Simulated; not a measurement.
# I2O8Rb2, r2SCAN: a self-consistent calculation at fixed positions

Program: an electronic-structure code (development build), plane waves with its own PAW datasets. The cell is a slab in vacuum. It was generated, and needn't be a real material.

## Input

Lengths are in Å, energies in eV and positions fractional. Keys for the starting density, mixing and convergence are left out.

```yaml
crystal:
  lattice:
    - [6.00566, 0.0, 0.0]
    - [-0.049509, 5.981033, 0.0]
    - [0.0, 0.0, 19.519914]
  atoms:
    - { symbol: I, position: [0.896422, 0.330069, 0.020788] }
    - { symbol: I, position: [0.38525, 0.330496, 0.191943] }
    - { symbol: O, position: [0.622951, 0.244901, 0.24001] }
    - { symbol: O, position: [0.783976, 0.083657, 0.066955] }
    - { symbol: O, position: [0.167383, 0.454211, 0.250084] }
    - { symbol: O, position: [0.016597, 0.528507, 0.070967] }
    - { symbol: O, position: [0.162241, 0.976923, 0.325079] }
    - { symbol: O, position: [0.526171, 0.597572, 0.139701] }
    - { symbol: O, position: [0.581602, 0.722908, 0.318861] }
    - { symbol: O, position: [0.26233, 0.133428, 0.146377] }
    - { symbol: Rb, position: [0.41778, 0.81914, 0.022267] }
    - { symbol: Rb, position: [0.871241, 0.836872, 0.195249] }
kpoints:
  mp_grid: { grid: [3, 3, 1], shift: [0.0, 0.0, 0.0] }
magnetization:
  spin_polarized: false
scf:
  occupations: { method: methfessel_paxton, width: 0.1506 }
  lower_state_search: "off"
hamiltonian:
  pseudopotentials: { kind: paw }
  xc: r2scan
basis:
  ecutwfc: 500
```

## Result

- Free energy: -26134.9691 eV per cell, -2177.9141 eV per atom (its zero depends on the PAW datasets)
- Energy extrapolated to zero smearing: -26134.9566 eV per cell
- Valence electrons: 100
- k-points at the start of the run: 5
- Spin: not polarised

Electrons near each atom are the smooth valence density's integral over a sphere (radii in Å: I 1.40, O 0.95, Rb 1.40). The spheres may overlap, only waves up to 11 Å⁻¹ are summed, and the values aren't ionic charges.

| Atom | Electrons |
|---|---|
| I 1 | 15.96 |
| I 2 | 16.46 |
| O 3 | 5.66 |
| O 4 | 5.66 |
| O 5 | 5.54 |
| O 6 | 5.82 |
| O 7 | 5.08 |
| O 8 | 5.51 |
| O 9 | 5.08 |
| O 10 | 5.90 |
| Rb 11 | 7.45 |
| Rb 12 | 7.45 |

Long-wave Fourier components of the smooth valence density, as its integral over the cell times exp(-iG·r), in electrons:

| h k l | d, Å | Re | Im |
|---|---|---|---|
| 0 0 1 | 19.520 | 47.3 | -64.5 |
| 0 0 2 | 9.760 | -8.90 | -34.1 |
| 0 0 3 | 6.507 | 3.77 | -0.76 |
| 1 0 0 | 6.005 | -2.83 | -1.67 |
| 0 1 0 | 5.981 | -9.40 | -16.2 |
| 1 0 1 | 5.740 | -1.74 | 16.0 |
| 1 0 -1 | 5.740 | 13.6 | -2.87 |
| 0 1 1 | 5.719 | -17.9 | -8.00 |
| 0 1 -1 | 5.719 | 1.15 | -19.2 |
| 1 0 2 | 5.115 | 16.7 | 16.7 |
| 1 0 -2 | 5.115 | 17.1 | 11.8 |
| 0 1 2 | 5.100 | -12.3 | 9.12 |
| 0 1 -2 | 5.100 | 13.7 | -7.33 |
| 0 0 4 | 4.880 | 16.3 | -5.71 |

This state isn't known to be the ground state.
